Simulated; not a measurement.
# W2Cl8S2, r2SCAN: a self-consistent calculation at fixed positions

Program: an electronic-structure code (development build), plane waves with its own PAW datasets. The cell matches entry 1527305 of the Crystallography Open Database, at 1.042 times its volume per atom.

## Input

Lengths are in Å, energies in eV and positions fractional. Keys for the starting density, mixing and convergence are left out.

```yaml
crystal:
  lattice:
    - [8.391479, 0.0, 0.0]
    - [-2.237234, 5.756019, 0.0]
    - [-1.733411, -0.143278, 6.798953]
  atoms:
    - { symbol: W, position: [0.7827, 0.1353, 0.2467] }
    - { symbol: W, position: [0.2173, 0.8647, 0.7533] }
    - { symbol: Cl, position: [0.5299, 0.0807, 0.2646] }
    - { symbol: Cl, position: [0.4701, 0.9193, 0.7354] }
    - { symbol: Cl, position: [0.0823, 0.1162, 0.3475] }
    - { symbol: Cl, position: [0.9177, 0.8838, 0.6525] }
    - { symbol: S, position: [0.7067, 0.3079, 0.9685] }
    - { symbol: S, position: [0.2933, 0.6921, 0.0315] }
    - { symbol: Cl, position: [0.7135, 0.4502, 0.4478] }
    - { symbol: Cl, position: [0.2865, 0.5498, 0.5522] }
    - { symbol: Cl, position: [0.8963, 0.7507, 0.1564] }
    - { symbol: Cl, position: [0.1037, 0.2493, 0.8436] }
kpoints:
  mp_grid: { grid: [3, 3, 3], shift: [0.0, 0.5, 0.5] }
magnetization:
  spin_polarized: false
scf:
  occupations: { method: fermi_dirac }
  lower_state_search: "off"
hamiltonian:
  pseudopotentials: { kind: paw }
  xc: r2scan
basis:
  ecutwfc: 500
```

## Result

- Free energy: -31271.3503 eV per cell, -2605.9459 eV per atom (its zero depends on the PAW datasets)
- Energy extrapolated to zero smearing: -31271.2325 eV per cell
- Valence electrons: 96
- k-points at the start of the run: 14
- Spin: not polarised

Electrons near each atom are the smooth valence density's integral over a sphere (radii in Å: W 1.40, Cl 1.28, S 1.32). The spheres may overlap, only waves up to 11 Å⁻¹ are summed, and the values aren't ionic charges.

| Atom | Electrons |
|---|---|
| W 1 | 12.45 |
| W 2 | 12.45 |
| Cl 3 | 6.47 |
| Cl 4 | 6.47 |
| Cl 5 | 6.20 |
| Cl 6 | 6.20 |
| S 7 | 5.23 |
| S 8 | 5.23 |
| Cl 9 | 6.13 |
| Cl 10 | 6.13 |
| Cl 11 | 6.10 |
| Cl 12 | 6.10 |

Long-wave Fourier components of the smooth valence density, as the integral over the cell of the density times exp(-iG·r), in electrons:

| h k l | d, Å | Re | Im |
|---|---|---|---|
| 1 0 0 | 7.596 | 8.06 | 0.00 |
| 0 0 1 | 6.799 | -2.31 | 0.00 |
| 1 0 -1 | 5.799 | -26.8 | 0.00 |
| 0 1 0 | 5.755 | 18.9 | 0.00 |
| 1 -1 0 | 5.661 | -14.6 | 0.00 |
| 1 -1 -1 | 4.731 | -13.1 | 0.00 |
| 1 0 1 | 4.556 | 25.0 | 0.00 |
| 0 1 -1 | 4.439 | 18.1 | 0.00 |
| 0 1 1 | 4.348 | -14.3 | 0.00 |
| 1 -1 1 | 4.050 | -1.66 | 0.00 |
| 1 1 0 | 3.958 | 18.4 | 0.00 |
| 2 -1 0 | 3.867 | 25.2 | 0.00 |
| 2 0 0 | 3.798 | -15.3 | 0.00 |
| 2 -1 -1 | 3.749 | 5.08 | 0.00 |

This state isn't known to be the ground state.
